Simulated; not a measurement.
# CrKP2S6, r2SCAN: a self-consistent calculation at fixed positions

Program: an electronic-structure code (development build), plane waves with its own PAW datasets. The cell is a crystal's, with a point defect. It was generated, and needn't be a real material.

## Input

Lengths are in Å, energies in eV and positions fractional. Keys for the starting density, mixing and convergence are left out.

```yaml
crystal:
  lattice:
    - [4.336424, 4.971974, 0.023799]
    - [4.327381, -4.96394, 0.177785]
    - [0.74295, 0.101142, -6.477827]
  atoms:
    - { symbol: Cr, position: [0.510621, 0.502701, 0.991436] }
    - { symbol: K, position: [0.089023, 0.901885, 0.497395] }
    - { symbol: P, position: [0.043738, 0.358799, 0.926165] }
    - { symbol: P, position: [0.642016, 0.963955, 0.081305] }
    - { symbol: S, position: [0.824171, 0.486098, 0.754267] }
    - { symbol: S, position: [0.531834, 0.183195, 0.229677] }
    - { symbol: S, position: [0.510478, 0.851535, 0.816086] }
    - { symbol: S, position: [0.139917, 0.485965, 0.187149] }
    - { symbol: S, position: [0.323153, 0.366402, 0.710978] }
    - { symbol: S, position: [0.988772, 0.019398, 0.993801] }
  symmetry: { detect: false, time_reversal: true }
kpoints:
  mp_grid: { grid: [3, 3, 3], shift: [0.0, 0.5, 0.5] }
magnetization:
  spin_polarized: true
scf:
  occupations: { method: fermi_dirac }
  lower_state_search: "off"
hamiltonian:
  pseudopotentials: { kind: paw }
  xc: r2scan
total_charge: 1
basis:
  ecutwfc: 500
```

## Result

- Free energy: -11886.5186 eV per cell, -1188.6519 eV per atom (its zero depends on the PAW datasets)
- Energy extrapolated to zero smearing: -11886.4757 eV per cell
- Valence electrons: 68
- k-points at the start of the run: 14
- Spin: collinear
- Total spin moment of the cell: about 2.2 μB

Electrons near each atom are the smooth valence density's integral over a sphere (radii in Å: Cr 1.40, K 1.40, P 1.39, S 1.32). The spheres may overlap, only waves up to 11 Å⁻¹ are summed, and the values aren't ionic charges. The spin moments are the program's own, from other spheres that don't overlap.

| Atom | Electrons | Spin moment, μB |
|---|---|---|
| Cr 1 | 12.87 | 2.93 |
| K 2 | 7.77 | 0.00 |
| P 3 | 4.99 | 0.01 |
| P 4 | 4.91 | -0.09 |
| S 5 | 5.27 | -0.05 |
| S 6 | 5.43 | -0.08 |
| S 7 | 5.26 | -0.14 |
| S 8 | 5.36 | -0.04 |
| S 9 | 5.21 | -0.15 |
| S 10 | 5.23 | -0.05 |

Long-wave Fourier components of the smooth valence density, as its integral over the cell times exp(-iG·r), in electrons:

| h k l | d, Å | Re | Im |
|---|---|---|---|
| 0 1 0 | 6.519 | -8.26 | -3.34 |
| 1 0 0 | 6.510 | -6.41 | -3.46 |
| 0 0 1 | 6.491 | 20.3 | 5.53 |
| 1 -1 0 | 4.966 | 10.2 | 0.95 |
| 1 0 1 | 4.816 | -14.0 | 5.39 |
| 0 1 1 | 4.715 | -14.2 | -9.58 |
| 0 1 -1 | 4.493 | -9.05 | 1.24 |
| 1 0 -1 | 4.405 | -11.3 | 6.16 |
| 1 1 0 | 4.315 | 7.59 | 3.17 |
| 1 -1 1 | 4.005 | 6.48 | 16.5 |
| 1 -1 -1 | 3.886 | 7.99 | 6.92 |
| 1 1 1 | 3.754 | 12.4 | -2.64 |
| 1 1 -1 | 3.452 | -5.60 | -0.96 |
| 0 2 0 | 3.260 | 18.3 | 11.3 |

This state isn't known to be the ground state.
